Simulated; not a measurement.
# K4Cu4O4, PBEsol: a self-consistent calculation at fixed positions

Program: an electronic-structure code (development build), plane waves with its own PAW datasets. The cell matches entry 1537408 of the Crystallography Open Database, at 1.043 times its volume per atom.

## Input

Lengths are in Å, energies in eV and positions fractional. Keys for the starting density, mixing and convergence are left out.

```yaml
crystal:
  lattice:
    - [-4.72547637, 4.72547637, 2.76835847]
    - [4.72547637, -4.72547637, 2.76835847]
    - [4.72547637, 4.72547637, -2.76835847]
  atoms:
    - { symbol: K, position: [0.25, 0.434, 0.184] }
    - { symbol: K, position: [0.566, 0.75, 0.816] }
    - { symbol: K, position: [0.25, 0.066, 0.816] }
    - { symbol: K, position: [0.934, 0.75, 0.184] }
    - { symbol: Cu, position: [0.897, 0.1, 0.497] }
    - { symbol: Cu, position: [0.9, 0.397, 0.797] }
    - { symbol: Cu, position: [0.603, 0.4, 0.503] }
    - { symbol: Cu, position: [0.6, 0.103, 0.203] }
    - { symbol: O, position: [0.75, 0.93, 0.18] }
    - { symbol: O, position: [0.07, 0.25, 0.82] }
    - { symbol: O, position: [0.75, 0.57, 0.82] }
    - { symbol: O, position: [0.43, 0.25, 0.18] }
kpoints:
  mp_grid: { grid: [4, 4, 3], shift: [0.0, 0.0, 0.0] }
magnetization:
  spin_polarized: false
scf:
  occupations: { method: tetrahedron }
  lower_state_search: "off"
hamiltonian:
  pseudopotentials: { kind: paw }
  xc: pbesol
basis:
  ecutwfc: 420
```

## Result

- Free energy: -34659.4366 eV per cell, -2888.2864 eV per atom (its zero depends on the PAW datasets)
- Valence electrons: 136
- k-points at the start of the run: 26
- Spin: not polarised

Electrons near each atom are the smooth valence density's integral over a sphere (radii in Å: K 1.40, Cu 1.40, O 0.95). The spheres may overlap, only waves up to 11 Å⁻¹ are summed, and the values aren't ionic charges.

| Atom | Electrons |
|---|---|
| K 1 | 7.93 |
| K 2 | 7.93 |
| K 3 | 7.93 |
| K 4 | 7.93 |
| Cu 5 | 18.21 |
| Cu 6 | 18.21 |
| Cu 7 | 18.21 |
| Cu 8 | 18.21 |
| O 9 | 5.49 |
| O 10 | 5.49 |
| O 11 | 5.49 |
| O 12 | 5.49 |

Long-wave Fourier components of the smooth valence density, as the integral over the cell of the density times exp(-iG·r), in electrons:

| h k l | d, Å | Re | Im |
|---|---|---|---|
| 1 -1 0 | 6.683 | -2.78 | 0.00 |
| 0 0 1 | 6.683 | -2.78 | 0.00 |
| 1 0 -1 | 4.777 | 0.00 | -38.4 |
| 0 1 0 | 4.777 | 0.00 | -38.4 |
| 0 1 -1 | 4.777 | 0.00 | 38.4 |
| 1 0 0 | 4.777 | 0.00 | 38.4 |
| 1 -1 1 | 4.726 | -11.1 | 0.00 |
| 1 -1 -1 | 4.726 | -11.1 | 0.00 |
| 2 -1 -1 | 3.360 | 0.00 | -8.09 |
| 0 1 1 | 3.360 | 0.00 | -9.28 |
| 0 1 -2 | 3.360 | 0.00 | 8.09 |
| 1 0 1 | 3.360 | 0.00 | 8.09 |
| 1 0 -2 | 3.360 | 0.00 | -9.28 |
| 1 -2 0 | 3.360 | 0.00 | 8.09 |

This state isn't known to be the ground state.
